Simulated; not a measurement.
# O6Se2Ag6N2, r2SCAN: a self-consistent calculation at fixed positions

Program: an electronic-structure code (development build), plane waves with its own PAW datasets. The cell is a known structure type with other elements put in, at an estimated volume, with no exact symmetry. It was generated, and needn't be a real material.

## Input

Lengths are in Å, energies in eV and positions fractional. Keys for the starting density, mixing and convergence are left out.

```yaml
crystal:
  lattice:
    - [4.27732059, 2.42730856, 3.87114888]
    - [-4.27018638, 2.49890973, 3.81704479]
    - [0.0655756, -4.87806732, 3.81306778]
  atoms:
    - { symbol: O, position: [0.206208, 0.143657, 0.834947] }
    - { symbol: O, position: [0.833939, 0.199971, 0.109884] }
    - { symbol: O, position: [0.15365, 0.872272, 0.158918] }
    - { symbol: O, position: [0.359302, 0.629848, 0.651876] }
    - { symbol: O, position: [0.617554, 0.685879, 0.299574] }
    - { symbol: O, position: [0.68758, 0.318127, 0.612995] }
    - { symbol: Se, position: [0.01107, 0.003376, 0.019112] }
    - { symbol: Se, position: [0.496877, 0.479222, 0.519977] }
    - { symbol: Ag, position: [0.96979, 0.850962, 0.515792] }
    - { symbol: Ag, position: [0.521361, 0.990081, 0.820355] }
    - { symbol: Ag, position: [0.854183, 0.507676, 0.987847] }
    - { symbol: Ag, position: [0.99355, 0.338398, 0.48688] }
    - { symbol: Ag, position: [0.349058, 0.495144, 0.021778] }
    - { symbol: Ag, position: [0.504479, 0.008375, 0.312178] }
    - { symbol: "N", position: [0.851835, 0.825102, 0.862417] }
    - { symbol: "N", position: [0.371946, 0.358069, 0.380054] }
kpoints:
  mp_grid: { grid: [3, 3, 3], shift: [0.5, 0.0, 0.0] }
magnetization:
  spin_polarized: false
scf:
  occupations: { method: cold, width: 0.2461 }
  lower_state_search: "off"
hamiltonian:
  pseudopotentials: { kind: paw }
  xc: r2scan
basis:
  ecutwfc: 500
```

## Result

- Free energy: -60741.1362 eV per cell, -3796.3210 eV per atom (its zero depends on the PAW datasets)
- Energy extrapolated to zero smearing: -60741.1362 eV per cell
- Valence electrons: 192
- k-points at the start of the run: 14
- Spin: not polarised

Electrons near each atom are the smooth valence density's integral over a sphere (radii in Å: O 0.95, Se 1.40, Ag 1.40, N 1.02). The spheres may overlap, only waves up to 11 Å⁻¹ are summed, and the values aren't ionic charges.

| Atom | Electrons |
|---|---|
| O 1 | 5.63 |
| O 2 | 5.78 |
| O 3 | 6.06 |
| O 4 | 6.09 |
| O 5 | 5.58 |
| O 6 | 5.86 |
| Se 7 | 17.80 |
| Se 8 | 19.04 |
| Ag 9 | 17.90 |
| Ag 10 | 17.98 |
| Ag 11 | 18.15 |
| Ag 12 | 18.02 |
| Ag 13 | 17.84 |
| Ag 14 | 17.99 |
| N 15 | 4.80 |
| N 16 | 5.48 |

Long-wave Fourier components of the smooth valence density, as its integral over the cell times exp(-iG·r), in electrons:

| h k l | d, Å | Re | Im |
|---|---|---|---|
| 0 1 0 | 6.228 | 1.12 | -3.46 |
| 1 0 0 | 6.226 | -2.64 | 4.91 |
| 0 0 1 | 6.163 | 1.32 | -1.25 |
| 1 0 1 | 4.565 | 5.47 | -2.66 |
| 1 1 0 | 4.545 | 5.49 | 1.74 |
| 0 1 1 | 4.492 | 5.77 | 2.84 |
| 0 1 -1 | 4.278 | 7.37 | 5.13 |
| 1 -1 0 | 4.273 | 7.16 | 1.79 |
| 1 0 -1 | 4.216 | 9.10 | -3.31 |
| 1 1 1 | 3.833 | -5.65 | -7.08 |
| 1 -1 1 | 3.547 | 0.01 | -1.69 |
| 1 1 -1 | 3.505 | -0.48 | -2.74 |
| 1 -1 -1 | 3.478 | -4.01 | -2.59 |
| 0 2 0 | 3.114 | 49.2 | 25.5 |

This state isn't known to be the ground state.
